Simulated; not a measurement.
# OsHf, r2SCAN: a self-consistent calculation at fixed positions

Program: an electronic-structure code (development build), plane waves with its own PAW datasets. The cell is a known structure type with other elements put in, at an estimated volume. It was generated, and needn't be a real material.

## Input

Lengths are in Å, energies in eV and positions fractional. Keys for the starting density, mixing and convergence are left out.

```yaml
crystal:
  lattice:
    - [3.250111, 0.0, 0.0]
    - [0.0, 3.250111, 0.0]
    - [0.0, 0.0, 3.250111]
  atoms:
    - { symbol: Os, position: [0.5, 0.5, 0.5] }
    - { symbol: Hf, position: [0.0, 0.0, 0.0] }
kpoints:
  mp_grid: { grid: [6, 6, 6], shift: [0.5, 0.5, 0.5] }
magnetization:
  spin_polarized: false
scf:
  occupations: { method: fermi_dirac }
  lower_state_search: "off"
hamiltonian:
  pseudopotentials: { kind: paw }
  xc: r2scan
basis:
  ecutwfc: 500
```

## Result

- Free energy: -27132.2673 eV per cell, -13566.1337 eV per atom (its zero depends on the PAW datasets)
- Energy extrapolated to zero smearing: -27132.2657 eV per cell
- Valence electrons: 42
- k-points at the start of the run: 10
- Spin: not polarised

Electrons near each atom are the smooth valence density's integral over a sphere (radii in Å: Os 1.40, Hf 1.40). The spheres may overlap, only waves up to 11 Å⁻¹ are summed, and the values aren't ionic charges.

| Atom | Electrons |
|---|---|
| Os 1 | 14.96 |
| Hf 2 | 24.16 |

Long-wave Fourier components of the smooth valence density, as its integral over the cell times exp(-iG·r), in electrons:

| h k l | d, Å | Re | Im |
|---|---|---|---|
| 0 0 1 | 3.250 | 8.43 | 0.00 |
| 0 1 0 | 3.250 | 8.43 | 0.00 |
| 1 0 0 | 3.250 | 8.43 | 0.00 |
| 0 1 1 | 2.298 | 20.5 | 0.00 |
| 0 1 -1 | 2.298 | 20.5 | 0.00 |
| 1 0 1 | 2.298 | 20.5 | 0.00 |
| 1 0 -1 | 2.298 | 20.5 | 0.00 |
| 1 1 0 | 2.298 | 20.5 | 0.00 |
| 1 -1 0 | 2.298 | 20.5 | 0.00 |
| 1 1 1 | 1.877 | 6.81 | 0.00 |
| 1 1 -1 | 1.877 | 6.81 | 0.00 |
| 1 -1 1 | 1.877 | 6.81 | 0.00 |
| 1 -1 -1 | 1.877 | 6.81 | 0.00 |
| 0 0 2 | 1.625 | 12.2 | 0.00 |

This state isn't known to be the ground state.
